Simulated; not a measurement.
# Ba2F2Zn2Sb2, a composed functional: a self-consistent calculation at fixed positions

Program: an electronic-structure code (development build), plane waves with its own PAW datasets. The cell is strained, with displaced atoms. It was generated, and needn't be a real material.

## Input

Lengths are in Å, energies in eV and positions fractional. Keys for the starting density, mixing and convergence are left out.

```yaml
crystal:
  lattice:
    - [4.302928, 0.057558, -0.104443]
    - [0.057558, 4.434834, 0.014577]
    - [-0.230116, 0.032116, 9.900685]
  atoms:
    - { symbol: Ba, position: [0.752609, 0.743003, 0.3593] }
    - { symbol: Ba, position: [0.218748, 0.242857, 0.644991] }
    - { symbol: F, position: [0.286787, 0.714931, 0.50117] }
    - { symbol: F, position: [0.738547, 0.281183, 0.496466] }
    - { symbol: Zn, position: [0.265652, 0.741661, 0.998903] }
    - { symbol: Zn, position: [0.758976, 0.257258, 0.005169] }
    - { symbol: Sb, position: [0.206943, 0.206957, 0.160365] }
    - { symbol: Sb, position: [0.738823, 0.761695, 0.827037] }
kpoints:
  mp_grid: { grid: [3, 3, 1], shift: [0, 0, 0] }
magnetization:
  spin_polarized: false
scf:
  occupations: { method: fermi_dirac }
hamiltonian:
  pseudopotentials: { kind: paw }
  xc:
    exchange: pbe
    correlation: pbe
    exx: { coeff: 0.206, omega: 0.128 }
basis:
  ecutwfc: 420
```

## Result

The hybrid ran on the mesh above. Its free energy and density were then corrected to a 4×4×2 mesh, by adding the change that a PBE run showed between the two meshes.

- Free energy: -33146.2551 eV per cell, -4143.2819 eV per atom (its zero depends on the PAW datasets)
- Valence electrons: 88
- k-points at the start of the run: 5
- Spin: not polarised

Electrons near each atom are the smooth valence density's integral over a sphere (radii in Å: Ba 1.40, F 0.96, Zn 1.40, Sb 1.40). The spheres may overlap, only waves up to 11 Å⁻¹ are summed, and the values aren't ionic charges.

| Atom | Electrons |
|---|---|
| Ba 1 | 7.38 |
| Ba 2 | 7.38 |
| F 3 | 6.76 |
| F 4 | 6.76 |
| Zn 5 | 11.19 |
| Zn 6 | 11.26 |
| Sb 7 | 13.32 |
| Sb 8 | 13.23 |

Long-wave Fourier components of the smooth valence density, as its integral over the cell times exp(-iG·r), in electrons:

| h k l | d, Å | Re | Im |
|---|---|---|---|
| 0 0 1 | 9.892 | 12.5 | 0.33 |
| 0 0 2 | 4.946 | 18.5 | -1.21 |
| 0 1 0 | 4.434 | 0.34 | 0.36 |
| 1 0 0 | 4.298 | 1.09 | 0.66 |
| 0 1 1 | 4.057 | -7.51 | -2.03 |
| 0 1 -1 | 4.035 | 14.7 | 0.76 |
| 1 0 -1 | 4.013 | 12.1 | 1.63 |
| 1 0 1 | 3.875 | -7.96 | -3.26 |
| 1 0 -2 | 3.324 | 20.8 | 2.51 |
| 0 1 2 | 3.314 | -29.4 | -3.35 |
| 0 0 3 | 3.297 | -5.80 | -3.53 |
| 0 1 -2 | 3.289 | 19.6 | 0.85 |
| 1 0 2 | 3.170 | -25.7 | -4.55 |
| 1 1 0 | 3.128 | 4.09 | -7.79 |

This state isn't known to be the ground state.
